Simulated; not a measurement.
# Tm2In, a composed functional: a self-consistent calculation at fixed positions

Program: an electronic-structure code (development build), plane waves with its own PAW datasets. The cell is a crystal's, with a point defect. It was generated, and needn't be a real material.

## Input

Lengths are in Å, energies in eV and positions fractional. Keys for the starting density, mixing and convergence are left out.

```yaml
crystal:
  lattice:
    - [7.560222, 0.02447, 0.051426]
    - [0.012235, 3.763062, 0.039199]
    - [0.025713, 0.039199, 3.757298]
  atoms:
    - { symbol: Tm, position: [0.255623, 0.485975, 0.451415] }
    - { symbol: Tm, position: [0.758201, 0.495749, 0.535186] }
    - { symbol: In, position: [0.515188, 0.039192, 0.94921] }
kpoints:
  mp_grid: { grid: [3, 5, 5], shift: [0.0, 0.5, 0.5] }
magnetization:
  spin_polarized: false
scf:
  occupations: { method: fermi_dirac }
  lower_state_search: "off"
hamiltonian:
  pseudopotentials: { kind: paw }
  xc:
    exchange: { pbe: { weight: 1.0, kappa: 1.024, mu: 0.2348 } }
    correlation: lda
basis:
  ecutwfc: 420
```

## Result

- Free energy: -31705.5962 eV per cell, -10568.5321 eV per atom (its zero depends on the PAW datasets)
- Energy extrapolated to zero smearing: -31705.2172 eV per cell
- Valence electrons: 59
- k-points at the start of the run: 38
- Spin: not polarised

Electrons near each atom are the smooth valence density's integral over a sphere (radii in Å: Tm 1.40, In 1.40). The spheres may overlap, only waves up to 11 Å⁻¹ are summed, and the values aren't ionic charges.

| Atom | Electrons |
|---|---|
| Tm 1 | 20.86 |
| Tm 2 | 20.89 |
| In 3 | 11.61 |

Long-wave Fourier components of the smooth valence density, as its integral over the cell times exp(-iG·r), in electrons:

| h k l | d, Å | Re | Im |
|---|---|---|---|
| 1 0 0 | 7.560 | -11.4 | 1.12 |
| 2 0 0 | 3.780 | -26.4 | 1.35 |
| 0 1 0 | 3.762 | -26.3 | -4.25 |
| 0 0 1 | 3.756 | -25.3 | 1.44 |
| 1 0 1 | 3.382 | -17.1 | -1.88 |
| 1 1 0 | 3.377 | -9.13 | 2.83 |
| 1 -1 0 | 3.360 | -7.42 | -1.36 |
| 1 0 -1 | 3.346 | 0.88 | 2.65 |
| 0 1 1 | 2.686 | 35.1 | 3.33 |
| 2 0 1 | 2.683 | 35.2 | -0.41 |
| 2 1 0 | 2.675 | 35.7 | -3.73 |
| 2 -1 0 | 2.658 | 35.9 | -3.88 |
| 2 0 -1 | 2.647 | 34.0 | -6.92 |
| 0 1 -1 | 2.631 | 34.2 | -3.15 |

This state isn't known to be the ground state.
